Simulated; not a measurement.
# Fe4Ir4O12, PBE +U: a self-consistent calculation at fixed positions

Program: an electronic-structure code (development build), plane waves with its own PAW datasets. The cell is a known structure type with other elements put in, at an estimated volume. It was generated, and needn't be a real material.

## Input

Lengths are in Å, energies in eV and positions fractional. Keys for the starting density, mixing and convergence are left out.

```yaml
crystal:
  lattice:
    - [2.56686059, 1.48197869, 4.7391476]
    - [-2.5668616, 4.44593707, 0.0]
    - [7.70058379, -1.48197869, -4.7391476]
  atoms:
    - { symbol: Fe, position: [0.21084, 0.64458, 0.14458], spin: 4.0 }
    - { symbol: Fe, position: [0.71084, 0.64458, 0.64458], spin: 4.0 }
    - { symbol: Fe, position: [0.28916, 0.35542, 0.35542], spin: 4.0 }
    - { symbol: Fe, position: [0.78916, 0.35542, 0.85542], spin: 4.0 }
    - { symbol: Ir, position: [0.2929, 0.85355, 0.85355], spin: 1.0 }
    - { symbol: Ir, position: [0.7929, 0.85355, 0.35355], spin: 1.0 }
    - { symbol: Ir, position: [0.2071, 0.14645, 0.64645], spin: 1.0 }
    - { symbol: Ir, position: [0.7071, 0.14645, 0.14645], spin: 1.0 }
    - { symbol: O, position: [0.148425, 0.7786, 0.413875], spin: 0.0 }
    - { symbol: O, position: [0.648425, 0.7786, 0.913875], spin: 0.0 }
    - { symbol: O, position: [0.477975, 0.04915, 0.743425], spin: 0.0 }
    - { symbol: O, position: [0.977975, 0.04915, 0.243425], spin: 0.0 }
    - { symbol: O, position: [0.3427, 0.4377, 0.60815], spin: 0.0 }
    - { symbol: O, position: [0.8427, 0.4377, 0.10815], spin: 0.0 }
    - { symbol: O, position: [0.351575, 0.2214, 0.086125], spin: 0.0 }
    - { symbol: O, position: [0.851575, 0.2214, 0.586125], spin: 0.0 }
    - { symbol: O, position: [0.022025, 0.95085, 0.756575], spin: 0.0 }
    - { symbol: O, position: [0.522025, 0.95085, 0.256575], spin: 0.0 }
    - { symbol: O, position: [0.1573, 0.5623, 0.89185], spin: 0.0 }
    - { symbol: O, position: [0.6573, 0.5623, 0.39185], spin: 0.0 }
kpoints:
  mp_grid: { grid: [3, 4, 3], shift: [0.0, 0.5, 0.0] }
magnetization:
  spin_polarized: true
scf:
  occupations: { method: fermi_dirac, width: 0.0524 }
hamiltonian:
  pseudopotentials: { kind: paw }
  xc: pbe
  hubbard:
    projectors: all-electron-ortho-atomic
    sites:
      - { species: Fe, l: d, u_eff: 2.79 }
      - { species: Ir, l: d, u_eff: 3.09 }
basis:
  ecutwfc: 420
```

## Result

- Free energy: -72441.9181 eV per cell, -3622.0959 eV per atom (its zero depends on the PAW datasets)
- Energy extrapolated to zero smearing: -72441.8860 eV per cell
- Valence electrons: 204
- k-points at the start of the run: 18 (the crystal's symmetry wasn't imposed)
- Spin: collinear

Electrons near each atom are the smooth valence density's integral over a sphere (radii in Å: Fe 1.40, Ir 1.40, O 0.95). The spheres may overlap, only waves up to 11 Å⁻¹ are summed, and the values aren't ionic charges. The spin moments are the program's own, from other spheres that don't overlap.

| Atom | Electrons | Spin moment, μB |
|---|---|---|
| Fe 1 | 15.33 | 3.27 |
| Fe 2 | 15.34 | 3.27 |
| Fe 3 | 15.34 | 3.27 |
| Fe 4 | 15.33 | 3.27 |
| Ir 5 | 16.79 | -0.27 |
| Ir 6 | 16.79 | -0.27 |
| Ir 7 | 16.79 | -0.27 |
| Ir 8 | 16.79 | -0.27 |
| O 9 | 5.76 | -0.04 |
| O 10 | 5.76 | -0.06 |
| O 11 | 5.76 | -0.06 |
| O 12 | 5.76 | -0.05 |
| O 13 | 5.76 | -0.06 |
| O 14 | 5.76 | -0.06 |
| O 15 | 5.76 | -0.06 |
| O 16 | 5.76 | -0.04 |
| O 17 | 5.76 | -0.05 |
| O 18 | 5.76 | -0.06 |
| O 19 | 5.76 | -0.06 |
| O 20 | 5.76 | -0.06 |

Long-wave Fourier components of the smooth valence density, as its integral over the cell times exp(-iG·r), in electrons:

| h k l | d, Å | Re | Im |
|---|---|---|---|
| 1 0 0 | 5.552 | -0.02 | 0.00 |
| 1 0 -1 | 4.739 | -5.88 | 0.00 |
| 0 1 0 | 4.243 | 2.65 | 0.00 |
| 0 1 -2 | 4.243 | 2.65 | 0.00 |
| 1 0 1 | 4.243 | 2.62 | 0.00 |
| 1 1 -1 | 3.769 | -31.0 | 0.00 |
| 1 -1 1 | 3.769 | -31.0 | 0.00 |
| 0 0 2 | 3.769 | -31.0 | 0.00 |
| 1 1 -2 | 3.482 | -0.02 | 0.00 |
| 1 0 -2 | 3.300 | 0.12 | 0.00 |
| 1 -1 2 | 3.271 | -0.08 | 0.00 |
| 0 1 1 | 3.038 | 0.05 | 0.00 |
| 0 1 -3 | 3.038 | 0.05 | 0.00 |
| 1 -1 -1 | 2.776 | -64.6 | 0.00 |

This state isn't known to be the ground state.
